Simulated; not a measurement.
# Pd4N8Cd2, r2SCAN: a self-consistent calculation at fixed positions

Program: an electronic-structure code (development build), plane waves with its own PAW datasets. The cell is a known structure type with other elements put in, then strained and with its atoms displaced. It was generated, and needn't be a real material.

## Input

Lengths are in Å, energies in eV and positions fractional. Keys for the starting density, mixing and convergence are left out.

```yaml
crystal:
  lattice:
    - [-0.00948, 4.199237, 4.20769]
    - [4.215471, -0.012313, 4.210523]
    - [4.205415, 4.192014, -0.002257]
  atoms:
    - { symbol: Pd, position: [0.668376, 0.632345, 0.613838] }
    - { symbol: Pd, position: [0.096785, 0.670475, 0.614726] }
    - { symbol: Pd, position: [0.659341, 0.645096, 0.089875] }
    - { symbol: Pd, position: [0.684657, 0.089982, 0.626063] }
    - { symbol: "N", position: [0.879736, 0.855169, 0.848394] }
    - { symbol: "N", position: [0.872061, 0.385248, 0.392106] }
    - { symbol: "N", position: [0.909775, 0.853871, 0.397151] }
    - { symbol: "N", position: [0.376813, 0.8359, 0.408366] }
    - { symbol: "N", position: [0.404892, 0.858969, 0.876718] }
    - { symbol: "N", position: [0.398811, 0.404165, 0.352976] }
    - { symbol: "N", position: [0.889984, 0.41617, 0.852502] }
    - { symbol: "N", position: [0.381632, 0.41595, 0.847739] }
    - { symbol: Cd, position: [0.003216, 0.010237, 0.973087] }
    - { symbol: Cd, position: [0.240754, 0.253201, 0.288153] }
kpoints:
  mp_grid: { grid: [4, 4, 4], shift: [0.0, 0.0, 0.0] }
magnetization:
  spin_polarized: false
scf:
  occupations: { method: tetrahedron }
  lower_state_search: "off"
hamiltonian:
  pseudopotentials: { kind: paw }
  xc: r2scan
basis:
  ecutwfc: 500
```

## Result

- Free energy: -47534.6889 eV per cell, -3395.3349 eV per atom (its zero depends on the PAW datasets)
- Valence electrons: 152
- k-points at the start of the run: 36
- Spin: not polarised

Electrons near each atom are the smooth valence density's integral over a sphere (radii in Å: Pd 1.40, N 1.02, Cd 1.40). The spheres may overlap, only waves up to 11 Å⁻¹ are summed, and the values aren't ionic charges.

| Atom | Electrons |
|---|---|
| Pd 1 | 18.21 |
| Pd 2 | 19.14 |
| Pd 3 | 18.29 |
| Pd 4 | 18.24 |
| N 5 | 5.59 |
| N 6 | 5.07 |
| N 7 | 5.33 |
| N 8 | 4.91 |
| N 9 | 4.91 |
| N 10 | 4.85 |
| N 11 | 5.10 |
| N 12 | 4.66 |
| Cd 13 | 19.58 |
| Cd 14 | 19.96 |

Long-wave Fourier components of the smooth valence density, as its integral over the cell times exp(-iG·r), in electrons:

| h k l | d, Å | Re | Im |
|---|---|---|---|
| 0 1 0 | 4.870 | -1.31 | 14.1 |
| 1 0 0 | 4.865 | 8.42 | 13.7 |
| 0 0 1 | 4.854 | -10.0 | 11.1 |
| 1 1 1 | 4.851 | -4.08 | -4.56 |
| 0 1 1 | 4.215 | -7.93 | 5.61 |
| 1 1 0 | 4.210 | -3.95 | -0.84 |
| 1 0 1 | 4.202 | -13.2 | 6.32 |
| 1 -1 0 | 2.983 | 29.5 | -0.52 |
| 1 2 1 | 2.979 | 26.4 | -8.19 |
| 1 0 -1 | 2.979 | 25.5 | -3.62 |
| 0 1 -1 | 2.976 | 27.0 | -4.49 |
| 2 1 1 | 2.972 | 25.8 | -7.71 |
| 1 1 2 | 2.969 | 25.4 | -5.37 |
| 0 2 1 | 2.544 | 28.4 | 23.8 |

This state isn't known to be the ground state.
